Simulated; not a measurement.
# O2, a composed functional: a self-consistent calculation at fixed positions

Program: an electronic-structure code (development build), plane waves with its own PAW datasets. The system is an isolated atom, molecule or cluster in a periodic box.

## Input

Lengths are in Å, energies in eV and positions fractional. Keys for the starting density, mixing and convergence are left out.

```yaml
crystal:
  lattice:
    - [12.530661, 0.0, 0.0]
    - [0.0, 10.37712, 0.0]
    - [0.0, 0.0, 12.877457]
  atoms:
    - { symbol: O, position: [0.68408, 0.078693, 0.836825] }
    - { symbol: O, position: [0.741814, 0.042255, 0.716403] }
kpoints:
  mp_grid: { grid: [1, 1, 1], shift: [0.0, 0.0, 0.0] }
magnetization:
  spin_polarized: false
scf:
  occupations: { method: fermi_dirac, width: 0.0219 }
  lower_state_search: "off"
hamiltonian:
  pseudopotentials: { kind: paw }
  xc:
    exchange: { pbe: { weight: 1.0, kappa: 0.972, mu: 0.1291 } }
    correlation: lyp
basis:
  ecutwfc: 420
```

## Result

- Free energy: -1112.3878 eV per cell, -556.1939 eV per atom (its zero depends on the PAW datasets)
- Energy extrapolated to zero smearing: -1112.3575 eV per cell
- Valence electrons: 12
- k-points at the start of the run: 1
- Spin: not polarised

Electrons near each atom are the smooth valence density's integral over a sphere (radii in Å: O 0.95). The spheres may overlap, only waves up to 11 Å⁻¹ are summed, and the values aren't ionic charges.

| Atom | Electrons |
|---|---|
| O 1 | 5.06 |
| O 2 | 5.06 |

Long-wave Fourier components of the smooth valence density, as its integral over the cell times exp(-iG·r), in electrons:

| h k l | d, Å | Re | Im |
|---|---|---|---|
| 0 0 1 | 12.877 | 1.82 | 10.8 |
| 1 0 0 | 12.531 | -2.66 | 11.2 |
| 0 1 0 | 10.377 | 10.7 | -4.27 |
| 1 0 1 | 8.981 | -11.2 | -0.74 |
| 1 0 -1 | 8.981 | 8.99 | 3.80 |
| 0 1 1 | 8.080 | 5.22 | 8.56 |
| 0 1 -1 | 8.080 | -2.32 | -10.7 |
| 1 1 0 | 7.992 | 1.66 | 11.2 |
| 1 -1 0 | 7.992 | -6.24 | 8.88 |
| 1 1 1 | 6.791 | -10.0 | 3.27 |
| 1 1 -1 | 6.791 | 10.0 | 0.20 |
| 1 -1 1 | 6.791 | -9.97 | -4.76 |
| 1 -1 -1 | 6.791 | 6.20 | 6.13 |
| 0 0 2 | 6.439 | -7.61 | 2.64 |

This state isn't known to be the ground state.
